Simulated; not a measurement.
# Ce2Si4Cr4C2, PBE: a self-consistent calculation at fixed positions

Program: an electronic-structure code (development build), plane waves with its own PAW datasets. The cell is strained, with displaced atoms. It was generated, and needn't be a real material.

## Input

Lengths are in Å, energies in eV and positions fractional. Keys for the starting density, mixing and convergence are left out.

```yaml
crystal:
  lattice:
    - [8.044253, 0.004297, -0.006338]
    - [0.002149, 4.01599, 0.003917]
    - [-0.004174, 0.005159, 5.288694]
  atoms:
    - { symbol: Ce, position: [0.016995, 0.032945, 0.980226] }
    - { symbol: Ce, position: [0.459793, 0.019666, 0.056745] }
    - { symbol: Si, position: [0.252979, 0.52646, 0.215236] }
    - { symbol: Si, position: [0.730859, 0.48796, 0.226013] }
    - { symbol: Si, position: [0.235028, 0.487468, 0.823835] }
    - { symbol: Si, position: [0.741621, 0.547892, 0.776854] }
    - { symbol: Cr, position: [0.008925, 0.46957, 0.51161] }
    - { symbol: Cr, position: [0.496167, 0.492195, 0.508718] }
    - { symbol: Cr, position: [0.251959, 0.053248, 0.491113] }
    - { symbol: Cr, position: [0.755649, 0.956315, 0.483107] }
    - { symbol: C, position: [0.994301, 0.019286, 0.541687] }
    - { symbol: C, position: [0.500876, 0.040068, 0.523612] }
kpoints:
  mp_grid: { grid: [3, 5, 4], shift: [0.5, 0.0, 0.5] }
magnetization:
  spin_polarized: false
scf:
  occupations: { method: fermi_dirac }
  lower_state_search: "off"
hamiltonian:
  pseudopotentials: { kind: paw }
  xc: pbe
basis:
  ecutwfc: 420
```

## Result

- Free energy: -29709.6485 eV per cell, -2475.8040 eV per atom (its zero depends on the PAW datasets)
- Energy extrapolated to zero smearing: -29709.4251 eV per cell
- Valence electrons: 104
- k-points at the start of the run: 30
- Spin: not polarised

Electrons near each atom are the smooth valence density's integral over a sphere (radii in Å: Ce 1.40, Si 1.40, Cr 1.40, C 1.06). The spheres may overlap, only waves up to 11 Å⁻¹ are summed, and the values aren't ionic charges.

| Atom | Electrons |
|---|---|
| Ce 1 | 9.55 |
| Ce 2 | 9.57 |
| Si 3 | 4.09 |
| Si 4 | 3.65 |
| Si 5 | 3.96 |
| Si 6 | 3.60 |
| Cr 7 | 14.03 |
| Cr 8 | 14.12 |
| Cr 9 | 13.96 |
| Cr 10 | 14.03 |
| C 11 | 4.00 |
| C 12 | 3.93 |

Long-wave Fourier components of the smooth valence density, as its integral over the cell times exp(-iG·r), in electrons:

| h k l | d, Å | Re | Im |
|---|---|---|---|
| 1 0 0 | 8.044 | 0.23 | -4.66 |
| 0 0 1 | 5.289 | -35.8 | -1.25 |
| 1 0 -1 | 4.422 | 0.64 | -7.03 |
| 1 0 1 | 4.416 | 0.28 | 1.87 |
| 2 0 0 | 4.022 | 10.6 | 1.41 |
| 0 1 0 | 4.016 | 10.6 | -6.07 |
| 1 1 0 | 3.595 | -6.30 | -2.41 |
| 1 -1 0 | 3.592 | 7.79 | 0.65 |
| 2 0 -1 | 3.204 | 1.64 | -2.48 |
| 0 1 1 | 3.201 | 4.51 | -0.47 |
| 2 0 1 | 3.199 | 4.13 | 3.69 |
| 0 1 -1 | 3.195 | 4.09 | 5.00 |
| 1 -1 -1 | 2.975 | -5.24 | -4.66 |
| 1 1 1 | 2.974 | 5.90 | 0.21 |

This state isn't known to be the ground state.
